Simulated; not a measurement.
# Se4Sb2Tl2, a composed functional: a self-consistent calculation at fixed positions

Program: an electronic-structure code (development build), plane waves with its own PAW datasets. The cell is strained, with displaced atoms. It was generated, and needn't be a real material.

## Input

Lengths are in Å, energies in eV and positions fractional. Keys for the starting density, mixing and convergence are left out.

```yaml
crystal:
  lattice:
    - [4.160776, 0.002088, 0.012311]
    - [0.002248, 4.499893, -0.003115]
    - [0.035342, -0.008307, 11.866082]
  atoms:
    - { symbol: Se, position: [0.956501, 0.458106, 0.25064] }
    - { symbol: Se, position: [0.546003, 0.48921, 0.776662] }
    - { symbol: Se, position: [0.026581, 0.458309, 0.725084] }
    - { symbol: Se, position: [0.464155, 0.500299, 0.229943] }
    - { symbol: Sb, position: [0.994472, 0.043285, 0.021587] }
    - { symbol: Sb, position: [0.537069, 0.927912, 0.506139] }
    - { symbol: Tl, position: [0.475797, 0.572044, 0.026593] }
    - { symbol: Tl, position: [0.023203, 0.549464, 0.505533] }
kpoints:
  mp_grid: { grid: [3, 3, 1], shift: [0, 0, 0] }
magnetization:
  spin_polarized: false
scf:
  occupations: { method: fermi_dirac }
hamiltonian:
  pseudopotentials: { kind: paw }
  xc:
    exchange: pbe
    correlation: pbe
    exx: { coeff: 0.361, omega: 0.278 }
basis:
  ecutwfc: 420
```

## Result

The hybrid ran on the mesh above. Its free energy and density were then corrected to a 4×4×2 mesh, by adding the change that a PBE run showed between the two meshes.

- Free energy: -57755.5126 eV per cell, -7219.4391 eV per atom (its zero depends on the PAW datasets)
- Valence electrons: 120
- k-points at the start of the run: 5
- Spin: not polarised

Electrons near each atom are the smooth valence density's integral over a sphere (radii in Å: Se 1.40, Sb 1.40, Tl 1.40). The spheres may overlap, only waves up to 11 Å⁻¹ are summed, and the values aren't ionic charges.

| Atom | Electrons |
|---|---|
| Se 1 | 15.62 |
| Se 2 | 15.40 |
| Se 3 | 15.47 |
| Se 4 | 15.80 |
| Sb 5 | 12.95 |
| Sb 6 | 13.06 |
| Tl 7 | 11.40 |
| Tl 8 | 11.43 |

Long-wave Fourier components of the smooth valence density, as its integral over the cell times exp(-iG·r), in electrons:

| h k l | d, Å | Re | Im |
|---|---|---|---|
| 0 0 1 | 11.866 | 1.75 | -3.32 |
| 0 0 2 | 5.933 | -9.09 | -11.8 |
| 0 1 0 | 4.500 | -48.0 | 1.32 |
| 0 1 -1 | 4.209 | -1.39 | -6.62 |
| 0 1 1 | 4.206 | 0.19 | -5.95 |
| 1 0 0 | 4.161 | 0.44 | 2.36 |
| 0 0 3 | 3.955 | -6.71 | -4.23 |
| 1 0 1 | 3.934 | -2.79 | -1.32 |
| 1 0 -1 | 3.919 | -0.60 | -1.84 |
| 0 1 -2 | 3.588 | 48.8 | 12.3 |
| 0 1 2 | 3.583 | 49.4 | 16.7 |
| 1 0 2 | 3.416 | -2.86 | -5.87 |
| 1 0 -2 | 3.397 | 2.29 | 2.67 |
| 1 1 0 | 3.057 | 1.44 | -9.69 |

This state isn't known to be the ground state.
